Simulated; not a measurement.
# Nb2O8Tb2, PBE: a self-consistent calculation at fixed positions

Program: an electronic-structure code (development build), plane waves with its own PAW datasets. The cell is disordered. It was generated, and needn't be a real material.

## Input

Lengths are in Å, energies in eV and positions fractional. Keys for the starting density, mixing and convergence are left out.

```yaml
crystal:
  lattice:
    - [5.389327, -0.899822, 0.609685]
    - [1.460943, 6.455625, 0.003026]
    - [0.492019, 0.609888, 4.689403]
  atoms:
    - { symbol: Nb, position: [0.877456, 0.652357, 0.397418] }
    - { symbol: Nb, position: [0.999, 0.309587, 0.987291] }
    - { symbol: O, position: [0.313234, 0.448073, 0.174606] }
    - { symbol: O, position: [0.019032, 0.178852, 0.470204] }
    - { symbol: O, position: [0.339394, 0.114596, 0.767459] }
    - { symbol: O, position: [0.955058, 0.955743, 0.707102] }
    - { symbol: O, position: [0.541482, 0.437695, 0.408665] }
    - { symbol: O, position: [0.74553, 0.809761, 0.967487] }
    - { symbol: O, position: [0.234083, 0.346761, 0.524263] }
    - { symbol: O, position: [0.047727, 0.933428, 0.05746] }
    - { symbol: Tb, position: [0.502024, 0.089312, 0.234605] }
    - { symbol: Tb, position: [0.319424, 0.698647, 0.729562] }
kpoints:
  mp_grid: { grid: [4, 3, 4], shift: [0.5, 0.5, 0.0] }
magnetization:
  spin_polarized: false
scf:
  occupations: { method: fermi_dirac }
  lower_state_search: "off"
hamiltonian:
  pseudopotentials: { kind: paw }
  xc: pbe
basis:
  ecutwfc: 420
```

## Result

- Free energy: -33503.2963 eV per cell, -2791.9414 eV per atom (its zero depends on the PAW datasets)
- Energy extrapolated to zero smearing: -33502.4611 eV per cell
- Valence electrons: 112
- k-points at the start of the run: 24
- Spin: not polarised

Electrons near each atom are the smooth valence density's integral over a sphere (radii in Å: Nb 1.40, O 0.95, Tb 1.40). The spheres may overlap, only waves up to 11 Å⁻¹ are summed, and the values aren't ionic charges.

| Atom | Electrons |
|---|---|
| Nb 1 | 10.94 |
| Nb 2 | 11.03 |
| O 3 | 5.53 |
| O 4 | 5.47 |
| O 5 | 5.49 |
| O 6 | 5.41 |
| O 7 | 5.49 |
| O 8 | 5.45 |
| O 9 | 5.49 |
| O 10 | 5.47 |
| Tb 11 | 16.79 |
| Tb 12 | 16.84 |

Long-wave Fourier components of the smooth valence density, as its integral over the cell times exp(-iG·r), in electrons:

| h k l | d, Å | Re | Im |
|---|---|---|---|
| 0 1 0 | 6.543 | 4.01 | -2.55 |
| 1 0 0 | 5.396 | 0.99 | -15.8 |
| 0 0 1 | 4.622 | -1.55 | -3.16 |
| 1 1 0 | 4.224 | -7.60 | 6.43 |
| 1 -1 0 | 4.104 | 4.12 | 3.56 |
| 0 1 1 | 4.053 | -6.40 | -1.27 |
| 1 0 1 | 3.880 | 18.4 | 10.1 |
| 1 1 1 | 3.562 | 9.69 | 18.5 |
| 0 1 -1 | 3.547 | 25.1 | -0.14 |
| 0 2 0 | 3.271 | -5.60 | -9.58 |
| 1 0 -1 | 3.229 | -9.93 | -6.01 |
| 1 -1 1 | 3.151 | -18.9 | 6.88 |
| 1 -1 -1 | 2.993 | 9.39 | 5.17 |
| 0 2 1 | 2.867 | -1.40 | -3.07 |

This state isn't known to be the ground state.
